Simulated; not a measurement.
# Au6Sn8Li2, r2SCAN: a self-consistent calculation at fixed positions

Program: an electronic-structure code (development build), plane waves with its own PAW datasets. The cell is a slab in vacuum. It was generated, and needn't be a real material.

## Input

Lengths are in Å, energies in eV and positions fractional. Keys for the starting density, mixing and convergence are left out.

```yaml
crystal:
  lattice:
    - [4.374263, 0.0, 0.0]
    - [-2.067366, -4.105958, 0.0]
    - [0.0, 0.0, 29.144538]
  atoms:
    - { symbol: Au, position: [0.855379, 0.290479, 0.281335] }
    - { symbol: Au, position: [0.648073, 0.541659, 0.635034] }
    - { symbol: Sn, position: [0.049082, 0.99573, 0.063845] }
    - { symbol: Sn, position: [0.240458, 0.91414, 0.408992] }
    - { symbol: Au, position: [0.079197, 0.95667, 0.154147] }
    - { symbol: Au, position: [0.259682, 0.863215, 0.502097] }
    - { symbol: Au, position: [0.842735, 0.239954, 0.375338] }
    - { symbol: Au, position: [0.31311, 0.671008, 0.027211] }
    - { symbol: Sn, position: [0.504686, 0.592462, 0.325374] }
    - { symbol: Sn, position: [0.0349, 0.163308, 0.68087] }
    - { symbol: Sn, position: [0.113603, 0.921109, 0.245786] }
    - { symbol: Sn, position: [0.323063, 0.863756, 0.598695] }
    - { symbol: Sn, position: [0.400416, 0.671486, 0.12004] }
    - { symbol: Sn, position: [0.913319, 0.217661, 0.482009] }
    - { symbol: Li, position: [0.757515, 0.292253, 0.187205] }
    - { symbol: Li, position: [0.618815, 0.56149, 0.541937] }
kpoints:
  mp_grid: { grid: [5, 5, 1], shift: [0.5, 0.0, 0.0] }
magnetization:
  spin_polarized: false
scf:
  occupations: { method: fermi_dirac, width: 0.0155 }
  lower_state_search: "off"
hamiltonian:
  pseudopotentials: { kind: paw }
  xc: r2scan
basis:
  ecutwfc: 500
```

## Result

- Free energy: -127701.1324 eV per cell, -7981.3208 eV per atom (its zero depends on the PAW datasets)
- Energy extrapolated to zero smearing: -127701.1295 eV per cell
- Valence electrons: 232
- k-points at the start of the run: 13
- Spin: not polarised

Electrons near each atom are the smooth valence density's integral over a sphere (radii in Å: Au 1.40, Sn 1.40, Li 1.40). The spheres may overlap, only waves up to 11 Å⁻¹ are summed, and the values aren't ionic charges.

| Atom | Electrons |
|---|---|
| Au 1 | 17.99 |
| Au 2 | 17.90 |
| Sn 3 | 12.33 |
| Sn 4 | 12.24 |
| Au 5 | 18.09 |
| Au 6 | 18.04 |
| Au 7 | 17.96 |
| Au 8 | 17.87 |
| Sn 9 | 12.14 |
| Sn 10 | 12.04 |
| Sn 11 | 12.25 |
| Sn 12 | 12.21 |
| Sn 13 | 12.34 |
| Sn 14 | 12.26 |
| Li 15 | 2.65 |
| Li 16 | 2.69 |

Long-wave Fourier components of the smooth valence density, as the integral over the cell of the density times exp(-iG·r), in electrons:

| h k l | d, Å | Re | Im |
|---|---|---|---|
| 0 0 1 | 29.145 | -46.6 | -67.8 |
| 0 0 2 | 14.572 | 13.8 | -41.2 |
| 0 0 3 | 9.715 | 27.5 | -12.5 |
| 0 0 4 | 7.286 | -16.0 | -12.8 |
| 0 0 5 | 5.829 | -14.0 | -26.8 |
| 0 0 6 | 4.857 | 26.6 | 11.0 |
| 0 0 7 | 4.163 | -9.81 | -4.49 |
| 0 1 0 | 4.106 | 25.7 | 15.5 |
| 0 1 1 | 4.066 | -6.93 | 3.67 |
| 0 1 -1 | 4.066 | -1.58 | 36.0 |
| 0 1 2 | 3.952 | 41.9 | 21.2 |
| 0 1 -2 | 3.952 | -24.4 | 36.6 |
| 1 0 0 | 3.907 | 26.0 | -26.6 |
| 1 0 1 | 3.872 | -3.62 | -39.2 |

This state isn't known to be the ground state.
